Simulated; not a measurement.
# TeNa2, r2SCAN: a self-consistent calculation at fixed positions

Program: an electronic-structure code (development build), plane waves with its own PAW datasets. The cell is a crystal's, with a point defect. It was generated, and needn't be a real material.

## Input

Lengths are in Å, energies in eV and positions fractional. Keys for the starting density, mixing and convergence are left out.

```yaml
crystal:
  lattice:
    - [0.00576, 3.590561, 3.5363]
    - [3.593926, 0.006409, 3.535651]
    - [3.636279, 3.632265, -0.035944]
  atoms:
    - { symbol: Te, position: [0.216884, 0.283591, 0.264986] }
    - { symbol: Na, position: [0.719817, 0.739461, 0.807203] }
    - { symbol: Na, position: [0.990544, 0.021891, 0.011459] }
kpoints:
  mp_grid: { grid: [4, 4, 4], shift: [0.5, 0.5, 0.0] }
magnetization:
  spin_polarized: false
scf:
  occupations: { method: methfessel_paxton, width: 0.0101 }
  lower_state_search: "off"
hamiltonian:
  pseudopotentials: { kind: paw }
  xc: r2scan
basis:
  ecutwfc: 500
```

## Result

- Free energy: -9974.8430 eV per cell, -3324.9477 eV per atom (its zero depends on the PAW datasets)
- Energy extrapolated to zero smearing: -9974.8430 eV per cell
- Valence electrons: 34
- k-points at the start of the run: 32
- Spin: not polarised

Electrons near each atom are the smooth valence density's integral over a sphere (radii in Å: Te 1.40, Na 1.40). The spheres may overlap, only waves up to 11 Å⁻¹ are summed, and the values aren't ionic charges.

| Atom | Electrons |
|---|---|
| Te 1 | 14.16 |
| Na 2 | 8.15 |
| Na 3 | 8.30 |

Long-wave Fourier components of the smooth valence density, as its integral over the cell times exp(-iG·r), in electrons:

| h k l | d, Å | Re | Im |
|---|---|---|---|
| 0 0 1 | 4.193 | 8.85 | -5.63 |
| 1 1 1 | 4.137 | 7.68 | 3.49 |
| 1 0 0 | 4.129 | 8.43 | -4.03 |
| 0 1 0 | 4.128 | 4.28 | -5.36 |
| 0 1 1 | 3.612 | -10.2 | 3.84 |
| 1 0 1 | 3.608 | -10.7 | -0.13 |
| 1 1 0 | 3.554 | -10.5 | -2.30 |
| 1 1 2 | 2.570 | 19.5 | -5.67 |
| 1 0 -1 | 2.546 | 19.0 | 6.40 |
| 0 1 -1 | 2.544 | 19.7 | 1.23 |
| 1 -1 0 | 2.536 | 19.4 | 5.17 |
| 1 2 1 | 2.520 | 19.5 | -4.35 |
| 2 1 1 | 2.519 | 20.0 | 0.84 |
| 0 1 2 | 2.191 | 4.55 | 0.01 |

This state isn't known to be the ground state.
